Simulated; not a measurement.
# F4S2Cu3, PBE: a self-consistent calculation at fixed positions

Program: an electronic-structure code (development build), plane waves with its own PAW datasets. The cell is a known structure type with other elements put in, at an estimated volume. It was generated, and needn't be a real material.

## Input

Lengths are in Å, energies in eV and positions fractional. Keys for the starting density, mixing and convergence are left out.

```yaml
crystal:
  lattice:
    - [0.0, 3.642228, 0.0]
    - [3.642228, 0.0, 0.0]
    - [1.821114, 1.821114, -8.921617]
  atoms:
    - { symbol: F, position: [0.9201, 0.4201, 0.1598] }
    - { symbol: F, position: [0.4201, 0.9201, 0.1598] }
    - { symbol: F, position: [0.0799, 0.5799, 0.8402] }
    - { symbol: F, position: [0.5799, 0.0799, 0.8402] }
    - { symbol: S, position: [0.1913, 0.1913, 0.6174] }
    - { symbol: S, position: [0.8087, 0.8087, 0.3826] }
    - { symbol: Cu, position: [0.0, 0.0, 0.0] }
    - { symbol: Cu, position: [0.34054, 0.34054, 0.31892] }
    - { symbol: Cu, position: [0.65946, 0.65946, 0.68108] }
kpoints:
  mp_grid: { grid: [5, 5, 2], shift: [0.0, 0.0, 0.0] }
magnetization:
  spin_polarized: false
scf:
  occupations: { method: fermi_dirac, width: 0.1026 }
  lower_state_search: "off"
hamiltonian:
  pseudopotentials: { kind: paw }
  xc: pbe
basis:
  ecutwfc: 420
```

## Result

- Free energy: -24906.7583 eV per cell, -2767.4176 eV per atom (its zero depends on the PAW datasets)
- Energy extrapolated to zero smearing: -24906.5882 eV per cell
- Valence electrons: 97
- k-points at the start of the run: 18
- Spin: not polarised

Electrons near each atom are the smooth valence density's integral over a sphere (radii in Å: F 0.96, S 1.32, Cu 1.40). The spheres may overlap, only waves up to 11 Å⁻¹ are summed, and the values aren't ionic charges.

| Atom | Electrons |
|---|---|
| F 1 | 6.63 |
| F 2 | 6.63 |
| F 3 | 6.63 |
| F 4 | 6.63 |
| S 5 | 4.95 |
| S 6 | 4.95 |
| Cu 7 | 17.87 |
| Cu 8 | 18.15 |
| Cu 9 | 18.15 |

Long-wave Fourier components of the smooth valence density, as its integral over the cell times exp(-iG·r), in electrons:

| h k l | d, Å | Re | Im |
|---|---|---|---|
| 0 0 1 | 8.922 | 9.59 | 0.00 |
| 0 0 2 | 4.461 | -14.7 | 0.00 |
| 0 1 0 | 3.569 | 1.06 | 0.00 |
| 0 1 1 | 3.569 | 1.06 | 0.00 |
| 1 0 0 | 3.569 | 1.06 | 0.00 |
| 1 0 1 | 3.569 | 1.06 | 0.00 |
| 0 1 2 | 3.106 | 39.0 | 0.00 |
| 0 1 -1 | 3.106 | 39.0 | 0.00 |
| 1 0 2 | 3.106 | 39.0 | 0.00 |
| 1 0 -1 | 3.106 | 39.0 | 0.00 |
| 0 0 3 | 2.974 | 23.5 | 0.00 |
| 1 1 1 | 2.575 | 23.9 | 0.00 |
| 1 -1 0 | 2.575 | 23.9 | 0.00 |
| 0 1 3 | 2.549 | 8.88 | 0.00 |

This state isn't known to be the ground state.
